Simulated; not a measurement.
# Al4B8Fe8, a composed functional: a self-consistent calculation at fixed positions

Program: an electronic-structure code (development build), plane waves with its own PAW datasets. The cell is strained, with displaced atoms. It was generated, and needn't be a real material.

## Input

Lengths are in Å, energies in eV and positions fractional. Keys for the starting density, mixing and convergence are left out.

```yaml
crystal:
  lattice:
    - [5.824949, -0.185231, 0.112798]
    - [1.631234, -5.643604, -0.010862]
    - [2.801528, -0.133282, -5.556412]
  atoms:
    - { symbol: Al, position: [0.996438, 0.978394, 0.981513] }
    - { symbol: Al, position: [0.494752, 0.032234, 0.971693] }
    - { symbol: Al, position: [0.257906, 0.97174, 0.473777] }
    - { symbol: Al, position: [0.750202, 0.981609, 0.493705] }
    - { symbol: B, position: [0.112422, 0.562558, 0.024572] }
    - { symbol: B, position: [0.632648, 0.561531, 0.999037] }
    - { symbol: B, position: [0.337766, 0.566426, 0.513676] }
    - { symbol: B, position: [0.848847, 0.570664, 0.517648] }
    - { symbol: B, position: [0.386955, 0.441917, 0.992597] }
    - { symbol: B, position: [0.146891, 0.443874, 0.498123] }
    - { symbol: B, position: [0.899041, 0.438161, 0.016615] }
    - { symbol: B, position: [0.618531, 0.444038, 0.515481] }
    - { symbol: Fe, position: [0.028818, 0.290291, 0.246012] }
    - { symbol: Fe, position: [0.5402, 0.298454, 0.259975] }
    - { symbol: Fe, position: [0.298229, 0.295111, 0.760362] }
    - { symbol: Fe, position: [0.802478, 0.294801, 0.753034] }
    - { symbol: Fe, position: [0.198186, 0.700994, 0.254825] }
    - { symbol: Fe, position: [0.69916, 0.715846, 0.273727] }
    - { symbol: Fe, position: [0.468415, 0.702267, 0.749741] }
    - { symbol: Fe, position: [0.92307, 0.732317, 0.759824] }
kpoints:
  mp_grid: { grid: [4, 3, 3], shift: [0.0, 0.0, 0.0] }
magnetization:
  spin_polarized: false
scf:
  occupations: { method: fermi_dirac }
  lower_state_search: "off"
hamiltonian:
  pseudopotentials: { kind: paw }
  xc: { exchange: rpw86, correlation: lda }
basis:
  ecutwfc: 420
```

## Result

- Free energy: -39811.4949 eV per cell, -1990.5747 eV per atom (its zero depends on the PAW datasets)
- Energy extrapolated to zero smearing: -39811.1955 eV per cell
- Valence electrons: 164
- k-points at the start of the run: 19
- Spin: not polarised

Electrons near each atom are the smooth valence density's integral over a sphere (radii in Å: Al 1.40, B 1.15, Fe 1.40). The spheres may overlap, only waves up to 11 Å⁻¹ are summed, and the values aren't ionic charges.

| Atom | Electrons |
|---|---|
| Al 1 | 2.50 |
| Al 2 | 2.61 |
| Al 3 | 2.50 |
| Al 4 | 2.63 |
| B 5 | 3.88 |
| B 6 | 3.61 |
| B 7 | 3.87 |
| B 8 | 3.73 |
| B 9 | 3.79 |
| B 10 | 3.76 |
| B 11 | 3.83 |
| B 12 | 3.70 |
| Fe 13 | 16.51 |
| Fe 14 | 16.41 |
| Fe 15 | 16.56 |
| Fe 16 | 16.46 |
| Fe 17 | 16.64 |
| Fe 18 | 16.55 |
| Fe 19 | 16.68 |
| Fe 20 | 16.47 |

Long-wave Fourier components of the smooth valence density, as its integral over the cell times exp(-iG·r), in electrons:

| h k l | d, Å | Re | Im |
|---|---|---|---|
| 0 0 1 | 5.609 | -1.07 | 0.51 |
| 0 1 0 | 5.588 | -39.5 | 1.38 |
| 1 0 0 | 5.053 | -0.63 | 4.37 |
| 1 0 1 | 4.887 | -0.36 | -3.80 |
| 1 1 0 | 4.394 | -0.86 | 0.37 |
| 1 1 1 | 4.325 | 0.66 | -1.09 |
| 0 1 1 | 3.991 | -0.10 | -1.53 |
| 0 1 -1 | 3.927 | 0.61 | -4.13 |
| 1 -1 0 | 3.322 | 5.40 | 2.03 |
| 1 -1 1 | 3.256 | -0.79 | 6.27 |
| 1 0 -1 | 3.162 | 5.02 | 0.23 |
| 1 0 2 | 3.041 | -1.89 | -6.15 |
| 1 1 -1 | 2.966 | -1.60 | 1.98 |
| 1 1 2 | 2.902 | -2.40 | -1.89 |

This state isn't known to be the ground state.
